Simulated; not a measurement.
# Os7B8, r2SCAN: a self-consistent calculation at fixed positions

Program: an electronic-structure code (development build), plane waves with its own PAW datasets. The system is an isolated atom, molecule or cluster in a periodic box.

## Input

Lengths are in Å, energies in eV and positions fractional. Keys for the starting density, mixing and convergence are left out.

```yaml
crystal:
  lattice:
    - [13.345845, 0.0, 0.0]
    - [0.0, 13.345845, 0.0]
    - [0.0, 0.0, 13.345845]
  atoms:
    - { symbol: Os, position: [0.326404001, 0.393559413, 0.406792439] }
    - { symbol: B, position: [0.393064865, 0.393559413, 0.56512385] }
    - { symbol: Os, position: [0.326404001, 0.606440587, 0.406792439] }
    - { symbol: B, position: [0.393064865, 0.606440587, 0.56512385] }
    - { symbol: Os, position: [0.673595999, 0.393559413, 0.406792439] }
    - { symbol: Os, position: [0.5, 0.287118826, 0.5] }
    - { symbol: B, position: [0.606935135, 0.393559413, 0.56512385] }
    - { symbol: Os, position: [0.673595999, 0.606440587, 0.406792439] }
    - { symbol: B, position: [0.433339136, 0.5, 0.341668589] }
    - { symbol: B, position: [0.566660864, 0.5, 0.341668589] }
    - { symbol: Os, position: [0.5, 0.5, 0.5] }
    - { symbol: B, position: [0.433339136, 0.5, 0.64527628] }
    - { symbol: B, position: [0.566660864, 0.5, 0.64527628] }
    - { symbol: B, position: [0.606935135, 0.606440587, 0.56512385] }
    - { symbol: Os, position: [0.5, 0.712881174, 0.5] }
kpoints:
  mp_grid: { grid: [1, 1, 1], shift: [0.0, 0.0, 0.0] }
magnetization:
  spin_polarized: false
scf:
  occupations: { method: fermi_dirac }
  lower_state_search: "off"
hamiltonian:
  pseudopotentials: { kind: paw }
  xc: r2scan
basis:
  ecutwfc: 500
```

## Result

- Free energy: -80996.9108 eV per cell, -5399.7941 eV per atom (its zero depends on the PAW datasets)
- Energy extrapolated to zero smearing: -80996.5524 eV per cell
- Valence electrons: 136
- k-points at the start of the run: 1
- Spin: not polarised

Electrons near each atom are the smooth valence density's integral over a sphere (radii in Å: Os 1.40, B 1.15). The spheres may overlap, only waves up to 11 Å⁻¹ are summed, and the values aren't ionic charges.

| Atom | Electrons |
|---|---|
| Os 1 | 14.54 |
| B 2 | 2.76 |
| Os 3 | 14.54 |
| B 4 | 2.76 |
| Os 5 | 14.54 |
| Os 6 | 14.58 |
| B 7 | 2.76 |
| Os 8 | 14.54 |
| B 9 | 2.83 |
| B 10 | 2.83 |
| Os 11 | 15.40 |
| B 12 | 2.90 |
| B 13 | 2.90 |
| B 14 | 2.76 |
| Os 15 | 14.58 |

Long-wave Fourier components of the smooth valence density, as its integral over the cell times exp(-iG·r), in electrons:

| h k l | d, Å | Re | Im |
|---|---|---|---|
| 0 0 1 | 13.346 | -115 | -29.5 |
| 0 1 0 | 13.346 | -92.2 | 0.00 |
| 1 0 0 | 13.346 | -94.8 | 0.00 |
| 0 1 1 | 9.437 | 75.7 | 22.6 |
| 0 1 -1 | 9.437 | 75.7 | -22.6 |
| 1 0 1 | 9.437 | 81.7 | 12.1 |
| 1 0 -1 | 9.437 | 81.7 | -12.1 |
| 1 1 0 | 9.437 | 60.9 | 0.00 |
| 1 -1 0 | 9.437 | 60.9 | 0.00 |
| 1 1 1 | 7.705 | -50.6 | -9.31 |
| 1 1 -1 | 7.705 | -50.6 | 9.31 |
| 1 -1 1 | 7.705 | -50.6 | -9.31 |
| 1 -1 -1 | 7.705 | -50.6 | 9.31 |
| 0 0 2 | 6.673 | 67.4 | 43.7 |

This state isn't known to be the ground state.
